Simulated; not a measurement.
# Pt4Si4La2, PBE: a self-consistent calculation at fixed positions

Program: an electronic-structure code (development build), plane waves with its own PAW datasets. The cell is a slab in vacuum. It was generated, and needn't be a real material.

## Input

Lengths are in Å, energies in eV and positions fractional. Keys for the starting density, mixing and convergence are left out.

```yaml
crystal:
  lattice:
    - [4.347794, 0.0, 0.0]
    - [0.009991, -9.903384, 0.0]
    - [0.0, 0.0, 13.25182]
  atoms:
    - { symbol: Pt, position: [0.039297, 0.968344, 0.246079] }
    - { symbol: Pt, position: [0.44213, 0.997801, 0.082389] }
    - { symbol: Si, position: [0.996105, 0.495518, 0.220021] }
    - { symbol: Si, position: [0.496103, 0.529929, 0.096968] }
    - { symbol: Pt, position: [0.053085, 0.368556, 0.079387] }
    - { symbol: Pt, position: [0.496944, 0.611689, 0.240819] }
    - { symbol: Si, position: [0.984243, 0.129521, 0.073621] }
    - { symbol: Si, position: [0.470406, 0.853362, 0.27598] }
    - { symbol: La, position: [0.061133, 0.766418, 0.100598] }
    - { symbol: La, position: [0.488297, 0.235764, 0.233539] }
kpoints:
  mp_grid: { grid: [4, 2, 1], shift: [0.5, 0.5, 0.0] }
magnetization:
  spin_polarized: false
scf:
  occupations: { method: fermi_dirac }
  lower_state_search: "off"
hamiltonian:
  pseudopotentials: { kind: paw }
  xc: pbe
basis:
  ecutwfc: 420
```

## Result

- Free energy: -65137.5009 eV per cell, -6513.7501 eV per atom (its zero depends on the PAW datasets)
- Energy extrapolated to zero smearing: -65137.3797 eV per cell
- Valence electrons: 110
- k-points at the start of the run: 4
- Spin: not polarised

Electrons near each atom are the smooth valence density's integral over a sphere (radii in Å: Pt 1.40, Si 1.40, La 1.40). The spheres may overlap, only waves up to 11 Å⁻¹ are summed, and the values aren't ionic charges.

| Atom | Electrons |
|---|---|
| Pt 1 | 17.08 |
| Pt 2 | 17.00 |
| Si 3 | 3.67 |
| Si 4 | 3.91 |
| Pt 5 | 17.13 |
| Pt 6 | 17.37 |
| Si 7 | 3.39 |
| Si 8 | 3.47 |
| La 9 | 8.31 |
| La 10 | 8.15 |

Long-wave Fourier components of the smooth valence density, as its integral over the cell times exp(-iG·r), in electrons:

| h k l | d, Å | Re | Im |
|---|---|---|---|
| 0 0 1 | 13.252 | 48.0 | -79.5 |
| 0 1 0 | 9.903 | 8.66 | 2.94 |
| 0 1 1 | 7.933 | 10.0 | -11.4 |
| 0 1 -1 | 7.933 | -3.03 | -0.05 |
| 0 0 2 | 6.626 | -23.9 | -45.7 |
| 0 1 2 | 5.507 | -4.56 | -14.3 |
| 0 1 -2 | 5.507 | 3.70 | -9.87 |
| 0 2 0 | 4.952 | 20.0 | 5.66 |
| 0 2 1 | 4.638 | 7.08 | -4.56 |
| 0 2 -1 | 4.638 | 9.06 | 24.6 |
| 0 0 3 | 4.417 | -7.00 | -0.69 |
| 1 0 0 | 4.348 | -0.59 | -16.4 |
| 1 0 1 | 4.131 | -6.13 | -6.82 |
| 1 0 -1 | 4.131 | 14.5 | -13.2 |

This state isn't known to be the ground state.
